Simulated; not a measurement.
# SmRh3B2, a composed functional: a self-consistent calculation at fixed positions

Program: an electronic-structure code (development build), plane waves with its own PAW datasets. The cell is strained, with displaced atoms. It was generated, and needn't be a real material.

## Input

Lengths are in Å, energies in eV and positions fractional. Keys for the starting density, mixing and convergence are left out.

```yaml
crystal:
  lattice:
    - [5.448435, -0.002059, -0.001021]
    - [-2.726001, 4.721104, -0.002456]
    - [-0.000585, -0.001963, 3.106023]
  atoms:
    - { symbol: Sm, position: [0.985404, 0.985391, 0.010051] }
    - { symbol: Rh, position: [0.506996, 0.989283, 0.493687] }
    - { symbol: Rh, position: [0.50187, 0.508289, 0.511118] }
    - { symbol: Rh, position: [0.99517, 0.488677, 0.503109] }
    - { symbol: B, position: [0.335149, 0.665916, 0.980785] }
    - { symbol: B, position: [0.671372, 0.3312, 0.011978] }
kpoints:
  mp_grid: { grid: [4, 4, 6], shift: [0.0, 0.0, 0.0] }
magnetization:
  spin_polarized: false
scf:
  occupations: { method: fermi_dirac }
  lower_state_search: "off"
hamiltonian:
  pseudopotentials: { kind: paw }
  xc: { exchange: b88, correlation: pbe }
basis:
  ecutwfc: 420
```

## Result

- Free energy: -27844.9188 eV per cell, -4640.8198 eV per atom (its zero depends on the PAW datasets)
- Energy extrapolated to zero smearing: -27844.5316 eV per cell
- Valence electrons: 73
- k-points at the start of the run: 52
- Spin: not polarised

Electrons near each atom are the smooth valence density's integral over a sphere (radii in Å: Sm 1.40, Rh 1.40, B 1.15). The spheres may overlap, only waves up to 11 Å⁻¹ are summed, and the values aren't ionic charges.

| Atom | Electrons |
|---|---|
| Sm 1 | 13.81 |
| Rh 2 | 16.65 |
| Rh 3 | 16.63 |
| Rh 4 | 16.64 |
| B 5 | 3.05 |
| B 6 | 2.95 |

Long-wave Fourier components of the smooth valence density, as its integral over the cell times exp(-iG·r), in electrons:

| h k l | d, Å | Re | Im |
|---|---|---|---|
| 1 -1 0 | 4.720 | -4.01 | 2.76 |
| 0 1 0 | 4.720 | -4.06 | 1.77 |
| 1 0 0 | 4.717 | -4.06 | 2.37 |
| 0 0 1 | 3.106 | -21.2 | 0.06 |
| 1 -2 0 | 2.726 | 0.22 | -1.05 |
| 2 -1 0 | 2.724 | -0.04 | -1.10 |
| 1 1 0 | 2.724 | 0.01 | -0.47 |
| 0 1 -1 | 2.596 | 15.8 | 1.92 |
| 1 0 -1 | 2.595 | 15.4 | 0.49 |
| 1 -1 1 | 2.595 | 15.4 | -1.41 |
| 1 -1 -1 | 2.594 | 15.8 | -2.12 |
| 0 1 1 | 2.593 | 15.5 | -1.50 |
| 1 0 1 | 2.593 | 15.8 | -0.71 |
| 2 -2 0 | 2.360 | 30.5 | -1.78 |

This state isn't known to be the ground state.
